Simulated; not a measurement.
# K2Al2Bi2, PBE: a self-consistent calculation at fixed positions

Program: an electronic-structure code (development build), plane waves with its own PAW datasets. The cell is a known structure type with other elements put in, then strained and with its atoms displaced. It was generated, and needn't be a real material.

## Input

Lengths are in Å, energies in eV and positions fractional. Keys for the starting density, mixing and convergence are left out.

```yaml
crystal:
  lattice:
    - [2.133927, 3.679688, 0.029648]
    - [-2.072145, 3.644018, -0.002059]
    - [0.095785, 0.04812, 12.642025]
  atoms:
    - { symbol: K, position: [0.328662, 0.350715, 0.697089] }
    - { symbol: K, position: [0.683097, 0.656067, 0.20396] }
    - { symbol: Al, position: [0.977511, 0.02236, 0.000262] }
    - { symbol: Al, position: [0.989657, 0.004092, 0.501414] }
    - { symbol: Bi, position: [0.327909, 0.315997, 0.390367] }
    - { symbol: Bi, position: [0.656504, 0.670118, 0.900978] }
kpoints:
  mp_grid: { grid: [5, 5, 2], shift: [0.0, 0.5, 0.0] }
magnetization:
  spin_polarized: false
scf:
  occupations: { method: cold, width: 0.0701 }
  lower_state_search: "off"
hamiltonian:
  pseudopotentials: { kind: paw }
  xc: pbe
basis:
  ecutwfc: 420
```

## Result

- Free energy: -28943.1739 eV per cell, -4823.8623 eV per atom (its zero depends on the PAW datasets)
- Energy extrapolated to zero smearing: -28943.1746 eV per cell
- Valence electrons: 54
- k-points at the start of the run: 26
- Spin: not polarised

Electrons near each atom are the smooth valence density's integral over a sphere (radii in Å: K 1.40, Al 1.40, Bi 1.40). The spheres may overlap, only waves up to 11 Å⁻¹ are summed, and the values aren't ionic charges.

| Atom | Electrons |
|---|---|
| K 1 | 7.86 |
| K 2 | 7.87 |
| Al 3 | 1.98 |
| Al 4 | 1.92 |
| Bi 5 | 12.97 |
| Bi 6 | 13.00 |

Long-wave Fourier components of the smooth valence density, as its integral over the cell times exp(-iG·r), in electrons:

| h k l | d, Å | Re | Im |
|---|---|---|---|
| 0 0 1 | 12.641 | 0.23 | -0.86 |
| 0 0 2 | 6.320 | -1.51 | 15.8 |
| 0 0 3 | 4.214 | 2.46 | 1.55 |
| 1 0 0 | 3.674 | -13.1 | -0.07 |
| 1 1 0 | 3.661 | -14.0 | -0.59 |
| 0 1 0 | 3.620 | -13.2 | -0.41 |
| 1 0 1 | 3.544 | -0.52 | 15.4 |
| 1 1 1 | 3.524 | 0.71 | -13.7 |
| 1 0 -1 | 3.512 | -0.72 | 16.3 |
| 1 1 -1 | 3.510 | 1.01 | -17.1 |
| 0 1 -1 | 3.489 | 0.57 | 16.1 |
| 0 1 1 | 3.472 | -1.67 | 15.3 |
| 1 0 2 | 3.200 | 3.20 | -5.07 |
| 1 1 2 | 3.178 | 4.19 | -7.02 |

This state isn't known to be the ground state.
